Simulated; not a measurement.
# O2TmRb, PBE: a self-consistent calculation at fixed positions

Program: an electronic-structure code (development build), plane waves with its own PAW datasets. The cell matches entry 1528051 of the Crystallography Open Database, at 0.981 times its volume per atom.

## Input

Lengths are in Å, energies in eV and positions fractional. Keys for the starting density, mixing and convergence are left out.

```yaml
crystal:
  lattice:
    - [1.708789, 2.959702, 0.0]
    - [-1.708789, 2.959702, 0.0]
    - [0.0, -1.973135, 6.424521]
  atoms:
    - { symbol: O, position: [0.223, 0.223, 0.669] }
    - { symbol: O, position: [0.777, 0.777, 0.331] }
    - { symbol: Tm, position: [0.5, 0.5, 0.5] }
    - { symbol: Rb, position: [0.0, 0.0, 0.0] }
kpoints:
  mp_grid: { grid: [6, 6, 3], shift: [0.0, 0.0, 0.0] }
magnetization:
  spin_polarized: false
scf:
  occupations: { method: fermi_dirac }
  lower_state_search: "off"
hamiltonian:
  pseudopotentials: { kind: paw }
  xc: pbe
basis:
  ecutwfc: 420
```

## Result

- Free energy: -17317.9349 eV per cell, -4329.4837 eV per atom (its zero depends on the PAW datasets)
- Energy extrapolated to zero smearing: -17317.7339 eV per cell
- Valence electrons: 44
- k-points at the start of the run: 34
- Spin: not polarised

Electrons near each atom are the smooth valence density's integral over a sphere (radii in Å: O 0.95, Tm 1.40, Rb 1.40). The spheres may overlap, only waves up to 11 Å⁻¹ are summed, and the values aren't ionic charges.

| Atom | Electrons |
|---|---|
| O 1 | 5.67 |
| O 2 | 5.67 |
| Tm 3 | 21.10 |
| Rb 4 | 7.52 |

Long-wave Fourier components of the smooth valence density, as its integral over the cell times exp(-iG·r), in electrons:

| h k l | d, Å | Re | Im |
|---|---|---|---|
| 0 0 1 | 6.425 | -19.0 | 0.00 |
| 0 0 2 | 3.212 | 15.8 | 0.00 |
| 0 1 0 | 2.925 | -9.89 | 0.00 |
| 1 0 0 | 2.925 | -9.89 | 0.00 |
| 1 1 -1 | 2.925 | -9.89 | 0.00 |
| 0 1 -1 | 2.829 | 10.7 | 0.00 |
| 1 0 -1 | 2.829 | 10.7 | 0.00 |
| 1 1 0 | 2.829 | 10.7 | 0.00 |
| 0 1 1 | 2.522 | 23.5 | 0.00 |
| 1 0 1 | 2.522 | 23.5 | 0.00 |
| 1 1 -2 | 2.522 | 23.5 | 0.00 |
| 1 1 1 | 2.348 | -5.05 | 0.00 |
| 0 1 -2 | 2.348 | -5.05 | 0.00 |
| 1 0 -2 | 2.348 | -5.05 | 0.00 |

This state isn't known to be the ground state.
